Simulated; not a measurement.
# BeAg2S4Ba, PBEsol with spin-orbit coupling: a self-consistent calculation at fixed positions

Program: an electronic-structure code (development build), plane waves with its own PAW datasets. The cell is a known structure type with other elements put in, at an estimated volume. It was generated, and needn't be a real material.

## Input

Lengths are in Å, energies in eV and positions fractional. Keys for the starting density, mixing and convergence are left out.

```yaml
crystal:
  lattice:
    - [-3.392295, 3.392295, 3.983015]
    - [3.392295, -3.392295, 3.983015]
    - [3.392295, 3.392295, -3.983015]
  atoms:
    - { symbol: Be, position: [0.5, 0.5, 0.0] }
    - { symbol: Ag, position: [0.75, 0.25, 0.5] }
    - { symbol: Ag, position: [0.25, 0.75, 0.5] }
    - { symbol: S, position: [0.5323, 0.5323, 0.3766] }
    - { symbol: S, position: [0.4677, 0.8443, 0.0] }
    - { symbol: S, position: [0.1557, 0.1557, 0.6234] }
    - { symbol: S, position: [0.8443, 0.4677, 0.0] }
    - { symbol: Ba, position: [0.0, 0.0, 0.0] }
kpoints:
  mp_grid: { grid: [4, 4, 4], shift: [0.0, 0.0, 0.0] }
magnetization:
  noncollinear: true
  spin_orbit: true
scf:
  occupations: { method: gaussian, width: 0.0132 }
hamiltonian:
  pseudopotentials: { kind: paw_fr }
  xc: pbesol
basis:
  ecutwfc: 420
```

## Result

- Free energy: -24552.1103 eV per cell, -3069.0138 eV per atom (its zero depends on the PAW datasets)
- Energy extrapolated to zero smearing: -24552.1102 eV per cell
- Valence electrons: 74
- k-points at the start of the run: 13
- Spin: spinor wavefunctions, with every site's spin moment under 0.01 μB

Electrons near each atom are the smooth valence density's integral over a sphere (radii in Å: Be 1.31, Ag 1.40, S 1.32, Ba 1.40). The spheres may overlap, only waves up to 11 Å⁻¹ are summed, and the values aren't ionic charges.

| Atom | Electrons |
|---|---|
| Be 1 | 2.02 |
| Ag 2 | 17.95 |
| Ag 3 | 17.95 |
| S 4 | 5.25 |
| S 5 | 5.25 |
| S 6 | 5.25 |
| S 7 | 5.25 |
| Ba 8 | 7.34 |

Long-wave Fourier components of the smooth valence density, as its integral over the cell times exp(-iG·r), in electrons:

| h k l | d, Å | Re | Im |
|---|---|---|---|
| 0 1 0 | 5.165 | 1.47 | 0.00 |
| 0 1 -1 | 5.165 | 1.47 | 0.00 |
| 1 0 0 | 5.165 | 1.47 | 0.00 |
| 1 0 -1 | 5.165 | 1.47 | 0.00 |
| 0 0 1 | 4.797 | -21.9 | 0.00 |
| 1 -1 0 | 4.797 | -21.9 | 0.00 |
| 1 1 -1 | 3.983 | -29.3 | 0.00 |
| 1 -1 1 | 3.392 | 23.0 | 0.00 |
| 1 -1 -1 | 3.392 | 23.0 | 0.00 |
| 1 1 -2 | 3.064 | 29.0 | -8.56 |
| 2 0 -1 | 3.064 | 29.0 | 8.56 |
| 0 2 -1 | 3.064 | 29.0 | 8.56 |
| 1 1 0 | 3.064 | 29.0 | -8.56 |
| 0 1 1 | 2.835 | 4.01 | 5.03 |

This state isn't known to be the ground state.
